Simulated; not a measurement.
# Mn5HgSi3, PBE: a self-consistent calculation at fixed positions

Program: an electronic-structure code (development build), plane waves with its own PAW datasets. The cell is a crystal's, with a point defect. It was generated, and needn't be a real material.

## Input

Lengths are in Å, energies in eV and positions fractional. Keys for the starting density, mixing and convergence are left out.

```yaml
crystal:
  lattice:
    - [6.546229, 0.011809, -0.121163]
    - [-3.262888, 5.840187, 0.090956]
    - [-0.067097, 0.019423, 3.671578]
  atoms:
    - { symbol: Mn, position: [0.55184, 0.983057, 0.502238] }
    - { symbol: Hg, position: [0.397158, 0.41827, 0.509835] }
    - { symbol: Mn, position: [0.001153, 0.581504, 0.499364] }
    - { symbol: Mn, position: [0.249233, 0.009373, 0.985935] }
    - { symbol: Mn, position: [0.775624, 0.758699, 0.04004] }
    - { symbol: Mn, position: [0.003985, 0.257621, 0.972617] }
    - { symbol: Si, position: [0.344099, 0.687859, 0.015188] }
    - { symbol: Si, position: [0.66425, 0.333249, 0.057024] }
    - { symbol: Si, position: [0.018125, 0.98873, 0.531744] }
kpoints:
  mp_grid: { grid: [3, 3, 5], shift: [0.0, 0.0, 0.0] }
magnetization:
  spin_polarized: false
scf:
  occupations: { method: fermi_dirac, width: 0.0493 }
  lower_state_search: "off"
hamiltonian:
  pseudopotentials: { kind: paw }
  xc: pbe
basis:
  ecutwfc: 420
```

## Result

- Free energy: -35210.1366 eV per cell, -3912.2374 eV per atom (its zero depends on the PAW datasets)
- Energy extrapolated to zero smearing: -35210.0463 eV per cell
- Valence electrons: 107
- k-points at the start of the run: 23
- Spin: not polarised

Electrons near each atom are the smooth valence density's integral over a sphere (radii in Å: Mn 1.40, Hg 1.40, Si 1.40). The spheres may overlap, only waves up to 11 Å⁻¹ are summed, and the values aren't ionic charges.

| Atom | Electrons |
|---|---|
| Mn 1 | 14.21 |
| Hg 2 | 18.71 |
| Mn 3 | 14.22 |
| Mn 4 | 14.74 |
| Mn 5 | 14.48 |
| Mn 6 | 14.38 |
| Si 7 | 3.43 |
| Si 8 | 3.34 |
| Si 9 | 3.77 |

Long-wave Fourier components of the smooth valence density, as its integral over the cell times exp(-iG·r), in electrons:

| h k l | d, Å | Re | Im |
|---|---|---|---|
| 0 1 0 | 5.846 | 0.40 | -0.93 |
| 1 0 0 | 5.719 | 2.32 | -6.98 |
| 1 -1 0 | 5.700 | 6.98 | -0.64 |
| 0 0 1 | 3.670 | -1.66 | 0.71 |
| 1 1 0 | 3.354 | -23.0 | 0.23 |
| 1 -2 0 | 3.343 | -22.4 | -2.86 |
| 2 -1 0 | 3.271 | -15.2 | -1.72 |
| 1 -1 -1 | 3.139 | 16.2 | -0.60 |
| 1 0 -1 | 3.127 | 15.2 | 2.69 |
| 0 1 1 | 3.123 | 23.1 | -0.07 |
| 0 1 -1 | 3.093 | 13.7 | -1.53 |
| 1 0 1 | 3.051 | 23.7 | 4.82 |
| 1 -1 1 | 3.034 | 13.0 | -3.36 |
| 0 2 0 | 2.923 | 11.3 | 5.16 |

This state isn't known to be the ground state.
